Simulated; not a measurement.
# Ca6N2P2Na5Pb15, PBE: a self-consistent calculation at fixed positions

Program: an electronic-structure code (development build), plane waves with its own PAW datasets. The cell is a stack of two films. It was generated, and needn't be a real material.

## Input

Lengths are in Å, energies in eV and positions fractional. Keys for the starting density, mixing and convergence are left out.

```yaml
crystal:
  lattice:
    - [4.841543, 0.091607, 0.065235]
    - [0.091607, 4.75506, 0.017928]
    - [0.472315, 0.129798, 36.970007]
  atoms:
    - { symbol: Ca, position: [0.758479, 0.883737, 0.027203] }
    - { symbol: Ca, position: [0.692064, 0.885226, 0.160479] }
    - { symbol: Ca, position: [0.177205, 0.868091, 0.098478] }
    - { symbol: Ca, position: [0.177692, 0.915379, 0.227707] }
    - { symbol: Ca, position: [0.668711, 0.360451, 0.098509] }
    - { symbol: Ca, position: [0.650236, 0.389473, 0.238544] }
    - { symbol: "N", position: [0.739587, 0.885765, 0.10049] }
    - { symbol: "N", position: [0.644151, 0.790718, 0.233354] }
    - { symbol: P, position: [0.22182, 0.382443, 0.032583] }
    - { symbol: P, position: [0.200995, 0.356936, 0.163088] }
    - { symbol: Na, position: [0.096786, 0.100638, 0.380526] }
    - { symbol: Na, position: [0.091832, 0.024262, 0.523333] }
    - { symbol: Na, position: [0.112067, 0.054199, 0.666095] }
    - { symbol: Na, position: [0.132949, 0.037974, 0.817667] }
    - { symbol: Na, position: [0.10267, 0.001444, 0.956794] }
    - { symbol: Pb, position: [0.620179, 0.034573, 0.312381] }
    - { symbol: Pb, position: [0.553911, 0.016282, 0.458165] }
    - { symbol: Pb, position: [0.573877, 0.051798, 0.597709] }
    - { symbol: Pb, position: [0.58421, 0.0567, 0.740558] }
    - { symbol: Pb, position: [0.564209, 0.095221, 0.887993] }
    - { symbol: Pb, position: [0.604283, 0.591288, 0.378209] }
    - { symbol: Pb, position: [0.597707, 0.550592, 0.526056] }
    - { symbol: Pb, position: [0.596912, 0.570757, 0.673911] }
    - { symbol: Pb, position: [0.603629, 0.547696, 0.810743] }
    - { symbol: Pb, position: [0.607078, 0.467395, 0.962031] }
    - { symbol: Pb, position: [0.035396, 0.490923, 0.318167] }
    - { symbol: Pb, position: [0.045451, 0.592503, 0.453915] }
    - { symbol: Pb, position: [0.036024, 0.519269, 0.601955] }
    - { symbol: Pb, position: [0.119874, 0.596947, 0.742797] }
    - { symbol: Pb, position: [0.145377, 0.546516, 0.88626] }
kpoints:
  mp_grid: { grid: [4, 4, 1], shift: [0.0, 0.0, 0.0] }
magnetization:
  spin_polarized: false
scf:
  occupations: { method: gaussian, width: 0.2227 }
  lower_state_search: "off"
hamiltonian:
  pseudopotentials: { kind: paw }
  xc: pbe
basis:
  ecutwfc: 420
```

## Result

- Free energy: -199216.3979 eV per cell, -6640.5466 eV per atom (its zero depends on the PAW datasets)
- Energy extrapolated to zero smearing: -199216.2701 eV per cell
- Valence electrons: 335
- k-points at the start of the run: 10
- Spin: not polarised

Electrons near each atom are the smooth valence density's integral over a sphere (radii in Å: Ca 1.40, N 1.02, P 1.39, Na 1.40, Pb 1.40). The spheres may overlap, only waves up to 11 Å⁻¹ are summed, and the values aren't ionic charges.

| Atom | Electrons |
|---|---|
| Ca 1 | 8.35 |
| Ca 2 | 8.54 |
| Ca 3 | 8.64 |
| Ca 4 | 8.48 |
| Ca 5 | 8.55 |
| Ca 6 | 8.91 |
| N 7 | 4.82 |
| N 8 | 4.76 |
| P 9 | 4.18 |
| P 10 | 4.24 |
| Na 11 | 8.28 |
| Na 12 | 8.26 |
| Na 13 | 8.27 |
| Na 14 | 8.25 |
| Na 15 | 8.26 |
| Pb 16 | 12.01 |
| Pb 17 | 11.99 |
| Pb 18 | 11.97 |
| Pb 19 | 11.98 |
| Pb 20 | 12.01 |
| Pb 21 | 12.00 |
| Pb 22 | 11.96 |
| Pb 23 | 11.97 |
| Pb 24 | 11.95 |
| Pb 25 | 11.97 |
| Pb 26 | 12.06 |
| Pb 27 | 11.99 |
| Pb 28 | 11.98 |
| Pb 29 | 11.98 |
| Pb 30 | 12.01 |

Long-wave Fourier components of the smooth valence density, as its integral over the cell times exp(-iG·r), in electrons:

| h k l | d, Å | Re | Im |
|---|---|---|---|
| 0 0 1 | 36.960 | -14.4 | 9.31 |
| 0 0 2 | 18.480 | -4.37 | 9.59 |
| 0 0 3 | 12.320 | 1.12 | 0.43 |
| 0 0 4 | 9.240 | -7.78 | -1.89 |
| 0 0 5 | 7.392 | -15.4 | 5.63 |
| 0 0 6 | 6.160 | -8.98 | 8.87 |
| 0 0 7 | 5.280 | -10.9 | -4.62 |
| 1 0 0 | 4.838 | -19.2 | 24.8 |
| 1 0 1 | 4.813 | 12.9 | -4.56 |
| 1 0 -1 | 4.781 | -19.6 | 5.23 |
| 0 1 0 | 4.752 | -0.01 | 14.7 |
| 0 1 1 | 4.718 | 12.6 | -14.1 |
| 1 0 2 | 4.710 | 15.1 | 0.95 |
| 0 1 -1 | 4.710 | 3.38 | 8.81 |

This state isn't known to be the ground state.
